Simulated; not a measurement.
# O5Li5Bi, a composed functional: a self-consistent calculation at fixed positions

Program: an electronic-structure code (development build), plane waves with its own PAW datasets. The cell is a known structure type with other elements put in, at an estimated volume, with no exact symmetry. It was generated, and needn't be a real material.

## Input

Lengths are in Å, energies in eV and positions fractional. Keys for the starting density, mixing and convergence are left out.

```yaml
crystal:
  lattice:
    - [0.00508908, 4.02828345, -0.04245458]
    - [4.67967525, -2.00803017, 0.02008896]
    - [1.86414943, 0.05975291, -5.43065029]
  atoms:
    - { symbol: O, position: [0.506348, 0.987389, 0.928423] }
    - { symbol: O, position: [0.796828, 0.673533, 0.27295] }
    - { symbol: Li, position: [0.271057, 0.552486, 0.343299] }
    - { symbol: Bi, position: [0.013084, 0.999147, 0.983053] }
    - { symbol: Li, position: [0.718618, 0.413039, 0.673789] }
    - { symbol: O, position: [0.17706, 0.337711, 0.635466] }
    - { symbol: Li, position: [0.994739, 0.940538, 0.44144] }
    - { symbol: Li, position: [0.661507, 0.289939, 0.178767] }
    - { symbol: O, position: [0.863128, 0.69202, 0.810398] }
    - { symbol: O, position: [0.109268, 0.258864, 0.147591] }
    - { symbol: Li, position: [0.29552, 0.598195, 0.83067] }
kpoints:
  mp_grid: { grid: [5, 4, 4], shift: [0.0, 0.5, 0.0] }
magnetization:
  spin_polarized: false
scf:
  occupations: { method: methfessel_paxton, width: 0.0129 }
  lower_state_search: "off"
hamiltonian:
  pseudopotentials: { kind: paw }
  xc: { exchange: { b88: 0.9, rpbe: 0.1 }, correlation: pbe }
basis:
  ecutwfc: 420
```

## Result

- Free energy: -16308.3969 eV per cell, -1482.5815 eV per atom (its zero depends on the PAW datasets)
- Energy extrapolated to zero smearing: -16308.3969 eV per cell
- Valence electrons: 60
- k-points at the start of the run: 40
- Spin: not polarised

Electrons near each atom are the smooth valence density's integral over a sphere (radii in Å: O 0.95, Li 1.40, Bi 1.40). The spheres may overlap, only waves up to 11 Å⁻¹ are summed, and the values aren't ionic charges.

| Atom | Electrons |
|---|---|
| O 1 | 5.82 |
| O 2 | 5.87 |
| Li 3 | 4.25 |
| Bi 4 | 14.28 |
| Li 5 | 4.10 |
| O 6 | 5.76 |
| Li 7 | 3.87 |
| Li 8 | 3.39 |
| O 9 | 5.79 |
| O 10 | 5.97 |
| Li 11 | 3.91 |

Long-wave Fourier components of the smooth valence density, as the integral over the cell of the density times exp(-iG·r), in electrons:

| h k l | d, Å | Re | Im |
|---|---|---|---|
| 0 0 1 | 5.429 | 15.2 | 2.46 |
| 0 1 0 | 4.428 | 3.79 | -0.14 |
| 0 1 1 | 4.156 | 13.2 | 0.98 |
| 1 -1 0 | 3.672 | 14.9 | 0.05 |
| 1 0 0 | 3.660 | 15.0 | 0.21 |
| 1 0 1 | 3.277 | 5.37 | -0.34 |
| 1 -1 -1 | 3.219 | 1.53 | 2.16 |
| 0 1 -1 | 2.989 | 14.0 | 0.14 |
| 1 -1 1 | 2.891 | 2.24 | -3.90 |
| 1 0 -1 | 2.840 | 1.09 | 2.46 |
| 0 1 2 | 2.746 | 0.84 | 2.17 |
| 0 0 2 | 2.715 | -2.03 | 2.01 |
| 1 1 1 | 2.436 | -0.57 | -4.12 |
| 1 -2 -1 | 2.419 | 3.03 | 3.24 |

This state isn't known to be the ground state.
